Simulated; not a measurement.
# TeK2Br6, PBE: a self-consistent calculation at fixed positions

Program: an electronic-structure code (development build), plane waves with its own PAW datasets. The cell is a crystal's, with a point defect. It was generated, and needn't be a real material.

## Input

Lengths are in Å, energies in eV and positions fractional. Keys for the starting density, mixing and convergence are left out.

```yaml
crystal:
  lattice:
    - [0.011728, 7.553275, 0.011843]
    - [7.519859, 0.011728, -0.024541]
    - [3.783147, 3.774128, -5.352038]
  atoms:
    - { symbol: Te, position: [0.968571, 0.00307, 0.027845] }
    - { symbol: K, position: [0.269986, 0.735819, 0.495036] }
    - { symbol: Br, position: [0.746396, 0.249031, 0.516337] }
    - { symbol: K, position: [0.234598, 0.243077, 0.483085] }
    - { symbol: Br, position: [0.769971, 0.770027, 0.484297] }
    - { symbol: Br, position: [0.236756, 0.270865, 0.003232] }
    - { symbol: Br, position: [0.233985, 0.738241, 0.985075] }
    - { symbol: Br, position: [0.755018, 0.731992, 0.005542] }
    - { symbol: Br, position: [0.747453, 0.257556, 0.995101] }
kpoints:
  mp_grid: { grid: [3, 3, 4], shift: [0.0, 0.0, 0.5] }
magnetization:
  spin_polarized: false
scf:
  occupations: { method: fermi_dirac }
  lower_state_search: "off"
hamiltonian:
  pseudopotentials: { kind: paw }
  xc: pbe
basis:
  ecutwfc: 420
```

## Result

- Free energy: -26760.1242 eV per cell, -2973.3471 eV per atom (its zero depends on the PAW datasets)
- Energy extrapolated to zero smearing: -26760.0662 eV per cell
- Valence electrons: 76
- k-points at the start of the run: 18
- Spin: not polarised

Electrons near each atom are the smooth valence density's integral over a sphere (radii in Å: Te 1.40, K 1.40, Br 1.40). The spheres may overlap, only waves up to 11 Å⁻¹ are summed, and the values aren't ionic charges.

| Atom | Electrons |
|---|---|
| Te 1 | 14.00 |
| K 2 | 7.77 |
| Br 3 | 6.00 |
| K 4 | 7.83 |
| Br 5 | 6.06 |
| Br 6 | 6.03 |
| Br 7 | 6.02 |
| Br 8 | 6.02 |
| Br 9 | 6.08 |

Long-wave Fourier components of the smooth valence density, as the integral over the cell of the density times exp(-iG·r), in electrons:

| h k l | d, Å | Re | Im |
|---|---|---|---|
| 1 0 0 | 6.178 | 14.8 | -0.44 |
| 0 1 1 | 6.170 | 11.2 | -2.22 |
| 1 0 1 | 6.160 | 13.8 | 3.22 |
| 0 1 0 | 6.132 | 11.9 | -0.60 |
| 0 0 1 | 5.346 | 9.33 | -2.74 |
| 1 1 1 | 5.337 | 12.0 | 2.96 |
| 1 -1 0 | 5.321 | 12.2 | 4.47 |
| 1 -1 -1 | 3.784 | 9.83 | 4.56 |
| 1 1 2 | 3.781 | 10.8 | -2.46 |
| 2 0 1 | 3.777 | 14.2 | 0.40 |
| 1 1 0 | 3.772 | 10.9 | 2.38 |
| 0 2 1 | 3.760 | 14.5 | -1.21 |
| 1 -1 1 | 3.758 | 10.8 | -3.10 |
| 0 1 2 | 3.228 | 7.35 | -3.29 |

This state isn't known to be the ground state.
